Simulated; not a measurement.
# Al4Lu2Ge4, PBE: a self-consistent calculation at fixed positions

Program: an electronic-structure code (development build), plane waves with its own PAW datasets. The cell is strained, with displaced atoms. It was generated, and needn't be a real material.

## Input

Lengths are in Å, energies in eV and positions fractional. Keys for the starting density, mixing and convergence are left out.

```yaml
crystal:
  lattice:
    - [6.198895, 3.647084, 0.06545]
    - [-2.05351, 3.624934, 0.093109]
    - [4.104212, 0.169339, 6.699253]
  atoms:
    - { symbol: Al, position: [0.342283, 0.326398, 0.643482] }
    - { symbol: Al, position: [0.83518, 0.827722, 0.634299] }
    - { symbol: Al, position: [0.141216, 0.170433, 0.363444] }
    - { symbol: Al, position: [0.650613, 0.665381, 0.368372] }
    - { symbol: Lu, position: [0.006746, 0.993475, 0.995891] }
    - { symbol: Lu, position: [0.517214, 0.475584, 0.986315] }
    - { symbol: Ge, position: [0.043042, 0.605403, 0.259245] }
    - { symbol: Ge, position: [0.541215, 0.115718, 0.240691] }
    - { symbol: Ge, position: [0.441857, 0.873339, 0.747937] }
    - { symbol: Ge, position: [0.945767, 0.3808, 0.755359] }
kpoints:
  mp_grid: { grid: [3, 5, 3], shift: [0.0, 0.0, 0.5] }
magnetization:
  spin_polarized: false
scf:
  occupations: { method: fermi_dirac }
  lower_state_search: "off"
hamiltonian:
  pseudopotentials: { kind: paw }
  xc: pbe
basis:
  ecutwfc: 420
```

## Result

- Free energy: -48797.7815 eV per cell, -4879.7782 eV per atom (its zero depends on the PAW datasets)
- Energy extrapolated to zero smearing: -48797.7206 eV per cell
- Valence electrons: 118
- k-points at the start of the run: 23
- Spin: not polarised

Electrons near each atom are the smooth valence density's integral over a sphere (radii in Å: Al 1.40, Lu 1.40, Ge 1.40). The spheres may overlap, only waves up to 11 Å⁻¹ are summed, and the values aren't ionic charges.

| Atom | Electrons |
|---|---|
| Al 1 | 2.20 |
| Al 2 | 2.21 |
| Al 3 | 2.23 |
| Al 4 | 2.17 |
| Lu 5 | 22.85 |
| Lu 6 | 22.88 |
| Ge 7 | 13.29 |
| Ge 8 | 13.19 |
| Ge 9 | 13.32 |
| Ge 10 | 13.26 |

Long-wave Fourier components of the smooth valence density, as its integral over the cell times exp(-iG·r), in electrons:

| h k l | d, Å | Re | Im |
|---|---|---|---|
| 0 0 1 | 6.707 | 40.0 | 2.67 |
| 1 0 1 | 6.384 | -0.71 | 0.47 |
| 1 0 0 | 6.292 | 0.20 | 1.17 |
| 0 1 0 | 4.026 | -0.65 | -2.43 |
| 0 1 -1 | 3.927 | 1.59 | -2.38 |
| 1 0 2 | 3.827 | 0.34 | 2.99 |
| 1 0 -1 | 3.768 | -0.61 | 2.81 |
| 1 1 0 | 3.627 | 14.6 | -1.08 |
| 2 0 1 | 3.595 | 11.3 | -5.76 |
| 1 -1 1 | 3.578 | 17.5 | -4.52 |
| 0 0 2 | 3.354 | -5.54 | 4.53 |
| 1 1 1 | 3.256 | 69.7 | 5.49 |
| 1 -1 0 | 3.196 | 0.58 | -6.21 |
| 2 0 2 | 3.192 | 5.09 | -3.88 |

This state isn't known to be the ground state.
